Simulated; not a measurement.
# S8Sr4Ge2, a composed functional: a self-consistent calculation at fixed positions

Program: an electronic-structure code (development build), plane waves with its own PAW datasets. The cell is a known structure type with other elements put in, at an estimated volume. It was generated, and needn't be a real material.

## Input

Lengths are in Å, energies in eV and positions fractional. Keys for the starting density, mixing and convergence are left out.

```yaml
crystal:
  lattice:
    - [-9.974686, 0.0, 0.0]
    - [0.0, -5.112948, 3.594049]
    - [0.0, 5.112948, 3.594049]
  atoms:
    - { symbol: S, position: [0.4381, 0.1397, 0.5761] }
    - { symbol: S, position: [0.5619, 0.5761, 0.1397] }
    - { symbol: S, position: [0.0619, 0.1397, 0.5761] }
    - { symbol: S, position: [0.9381, 0.5761, 0.1397] }
    - { symbol: Sr, position: [0.75, 0.3625, 0.7417] }
    - { symbol: Sr, position: [0.25, 0.7417, 0.3625] }
    - { symbol: S, position: [0.75, 0.8363, 0.6957] }
    - { symbol: S, position: [0.25, 0.6957, 0.8363] }
    - { symbol: Ge, position: [0.75, 0.7632, 0.3122] }
    - { symbol: Ge, position: [0.25, 0.3122, 0.7632] }
    - { symbol: S, position: [0.75, 0.1121, 0.2645] }
    - { symbol: S, position: [0.25, 0.2645, 0.1121] }
    - { symbol: Sr, position: [0.0, 0.0, 0.0] }
    - { symbol: Sr, position: [0.5, 0.0, 0.0] }
kpoints:
  mp_grid: { grid: [2, 3, 3], shift: [0.0, 0.0, 0.0] }
magnetization:
  spin_polarized: false
scf:
  occupations: { method: gaussian, width: 0.2407 }
  lower_state_search: "off"
hamiltonian:
  pseudopotentials: { kind: paw }
  xc: { exchange: r2scan, correlation: pbesol }
basis:
  ecutwfc: 500
```

## Result

- Free energy: -30156.5481 eV per cell, -2154.0391 eV per atom (its zero depends on the PAW datasets)
- Energy extrapolated to zero smearing: -30156.5481 eV per cell
- Valence electrons: 116
- k-points at the start of the run: 8
- Spin: not polarised

Electrons near each atom are the smooth valence density's integral over a sphere (radii in Å: S 1.32, Sr 1.40, Ge 1.40). The spheres may overlap, only waves up to 11 Å⁻¹ are summed, and the values aren't ionic charges.

| Atom | Electrons |
|---|---|
| S 1 | 5.35 |
| S 2 | 5.35 |
| S 3 | 5.35 |
| S 4 | 5.35 |
| Sr 5 | 8.00 |
| Sr 6 | 8.00 |
| S 7 | 5.39 |
| S 8 | 5.39 |
| Ge 9 | 13.13 |
| Ge 10 | 13.13 |
| S 11 | 5.44 |
| S 12 | 5.44 |
| Sr 13 | 8.00 |
| Sr 14 | 8.00 |

Long-wave Fourier components of the smooth valence density, as the integral over the cell of the density times exp(-iG·r), in electrons:

| h k l | d, Å | Re | Im |
|---|---|---|---|
| 0 0 1 | 5.881 | 8.11 | 0.38 |
| 0 1 0 | 5.881 | 8.11 | 0.38 |
| 0 1 -1 | 5.113 | -24.5 | 0.00 |
| 1 0 1 | 5.066 | 15.8 | -3.74 |
| 1 0 -1 | 5.066 | -15.8 | -3.74 |
| 1 1 0 | 5.066 | -15.8 | 3.74 |
| 1 -1 0 | 5.066 | 15.8 | 3.74 |
| 2 0 0 | 4.987 | -28.7 | 0.00 |
| 1 1 -1 | 4.550 | -0.19 | 0.00 |
| 1 -1 1 | 4.550 | 0.19 | 0.00 |
| 2 0 1 | 3.804 | 14.4 | -4.34 |
| 2 0 -1 | 3.804 | 14.4 | 4.34 |
| 2 1 0 | 3.804 | 14.4 | -4.34 |
| 2 -1 0 | 3.804 | 14.4 | 4.34 |

This state isn't known to be the ground state.
